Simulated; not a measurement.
# Br4PdRb2, r2SCAN: a self-consistent calculation at fixed positions

Program: an electronic-structure code (development build), plane waves with its own PAW datasets. The cell is a known structure type with other elements put in, at an estimated volume. It was generated, and needn't be a real material.

## Input

Lengths are in Å, energies in eV and positions fractional. Keys for the starting density, mixing and convergence are left out.

```yaml
crystal:
  lattice:
    - [7.60526, 0.0, 0.0]
    - [0.0, 7.60526, 0.0]
    - [0.0, 0.0, 4.423143]
  atoms:
    - { symbol: Br, position: [0.23323, 0.23323, 0.0] }
    - { symbol: Br, position: [0.76677, 0.23323, 0.0] }
    - { symbol: Br, position: [0.76677, 0.76677, 0.0] }
    - { symbol: Br, position: [0.23323, 0.76677, 0.0] }
    - { symbol: Pd, position: [0.0, 0.0, 0.0] }
    - { symbol: Rb, position: [0.5, 0.0, 0.5] }
    - { symbol: Rb, position: [0.0, 0.5, 0.5] }
kpoints:
  mp_grid: { grid: [3, 3, 4], shift: [0.0, 0.0, 0.5] }
magnetization:
  spin_polarized: false
scf:
  occupations: { method: fermi_dirac }
  lower_state_search: "off"
hamiltonian:
  pseudopotentials: { kind: paw }
  xc: r2scan
basis:
  ecutwfc: 500
```

## Result

- Free energy: -24722.6704 eV per cell, -3531.8101 eV per atom (its zero depends on the PAW datasets)
- Energy extrapolated to zero smearing: -24722.6700 eV per cell
- Valence electrons: 64
- k-points at the start of the run: 6
- Spin: not polarised

Electrons near each atom are the smooth valence density's integral over a sphere (radii in Å: Br 1.40, Pd 1.40, Rb 1.40). The spheres may overlap, only waves up to 11 Å⁻¹ are summed, and the values aren't ionic charges.

| Atom | Electrons |
|---|---|
| Br 1 | 6.11 |
| Br 2 | 6.11 |
| Br 3 | 6.11 |
| Br 4 | 6.11 |
| Pd 5 | 17.17 |
| Rb 6 | 7.46 |
| Rb 7 | 7.46 |

Long-wave Fourier components of the smooth valence density, as its integral over the cell times exp(-iG·r), in electrons:

| h k l | d, Å | Re | Im |
|---|---|---|---|
| 0 1 0 | 7.605 | 19.3 | 0.00 |
| 1 0 0 | 7.605 | 19.3 | 0.00 |
| 1 1 0 | 5.378 | 2.19 | 0.00 |
| 1 -1 0 | 5.378 | 2.19 | 0.00 |
| 0 0 1 | 4.423 | 21.3 | 0.00 |
| 0 1 1 | 3.824 | 15.2 | 0.00 |
| 0 1 -1 | 3.824 | 15.2 | 0.00 |
| 1 0 1 | 3.824 | 15.2 | 0.00 |
| 1 0 -1 | 3.824 | 15.2 | 0.00 |
| 0 2 0 | 3.803 | 8.21 | 0.00 |
| 2 0 0 | 3.803 | 8.21 | 0.00 |
| 1 1 1 | 3.416 | 22.4 | 0.00 |
| 1 1 -1 | 3.416 | 22.4 | 0.00 |
| 1 -1 1 | 3.416 | 22.4 | 0.00 |

This state isn't known to be the ground state.
